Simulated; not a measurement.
# P2Co2I8, a composed functional: a self-consistent calculation at fixed positions

Program: an electronic-structure code (development build), plane waves with its own PAW datasets. The cell is a known structure type with other elements put in, at an estimated volume. It was generated, and needn't be a real material.

## Input

Lengths are in Å, energies in eV and positions fractional. Keys for the starting density, mixing and convergence are left out.

```yaml
crystal:
  lattice:
    - [7.937654, 0.0, 0.0]
    - [0.0, 7.937654, 0.0]
    - [0.0, 0.0, 6.481942]
  atoms:
    - { symbol: P, position: [0.5, 0.5, 0.25] }
    - { symbol: P, position: [0.5, 0.5, 0.75] }
    - { symbol: Co, position: [0.0, 0.0, 0.25] }
    - { symbol: Co, position: [0.0, 0.0, 0.75] }
    - { symbol: I, position: [0.162, 0.662, 0.0] }
    - { symbol: I, position: [0.338, 0.162, 0.0] }
    - { symbol: I, position: [0.838, 0.338, 0.0] }
    - { symbol: I, position: [0.662, 0.838, 0.0] }
    - { symbol: I, position: [0.162, 0.338, 0.5] }
    - { symbol: I, position: [0.338, 0.838, 0.5] }
    - { symbol: I, position: [0.838, 0.662, 0.5] }
    - { symbol: I, position: [0.662, 0.162, 0.5] }
kpoints:
  mp_grid: { grid: [3, 3, 3], shift: [0.5, 0.5, 0.5] }
magnetization:
  spin_polarized: false
scf:
  occupations: { method: cold, width: 0.0608 }
  lower_state_search: "off"
hamiltonian:
  pseudopotentials: { kind: paw }
  xc: { exchange: r2scan, correlation: pbesol }
basis:
  ecutwfc: 500
```

## Result

- Free energy: -72082.6387 eV per cell, -6006.8866 eV per atom (its zero depends on the PAW datasets)
- Energy extrapolated to zero smearing: -72082.6405 eV per cell
- Valence electrons: 180
- k-points at the start of the run: 6
- Spin: not polarised

Electrons near each atom are the smooth valence density's integral over a sphere (radii in Å: P 1.39, Co 1.39, I 1.40). The spheres may overlap, only waves up to 11 Å⁻¹ are summed, and the values aren't ionic charges.

| Atom | Electrons |
|---|---|
| P 1 | 3.61 |
| P 2 | 3.61 |
| Co 3 | 15.67 |
| Co 4 | 15.67 |
| I 5 | 14.94 |
| I 6 | 14.94 |
| I 7 | 14.94 |
| I 8 | 14.94 |
| I 9 | 14.94 |
| I 10 | 14.94 |
| I 11 | 14.94 |
| I 12 | 14.94 |

Long-wave Fourier components of the smooth valence density, as its integral over the cell times exp(-iG·r), in electrons:

| h k l | d, Å | Re | Im |
|---|---|---|---|
| 0 1 0 | 7.938 | 23.7 | 0.00 |
| 1 0 0 | 7.938 | 23.7 | 0.00 |
| 1 1 0 | 5.613 | 5.81 | 0.00 |
| 1 -1 0 | 5.613 | 5.81 | 0.00 |
| 0 2 0 | 3.969 | -11.2 | 0.00 |
| 2 0 0 | 3.969 | -11.2 | 0.00 |
| 1 2 0 | 3.550 | 22.5 | 0.00 |
| 1 -2 0 | 3.550 | 22.5 | 0.00 |
| 2 1 0 | 3.550 | 22.5 | 0.00 |
| 2 -1 0 | 3.550 | 22.5 | 0.00 |
| 0 0 2 | 3.241 | 56.3 | 0.00 |
| 1 2 1 | 3.114 | -63.2 | 0.00 |
| 1 2 -1 | 3.114 | -63.2 | 0.00 |
| 1 -2 1 | 3.114 | 63.2 | 0.00 |

This state isn't known to be the ground state.
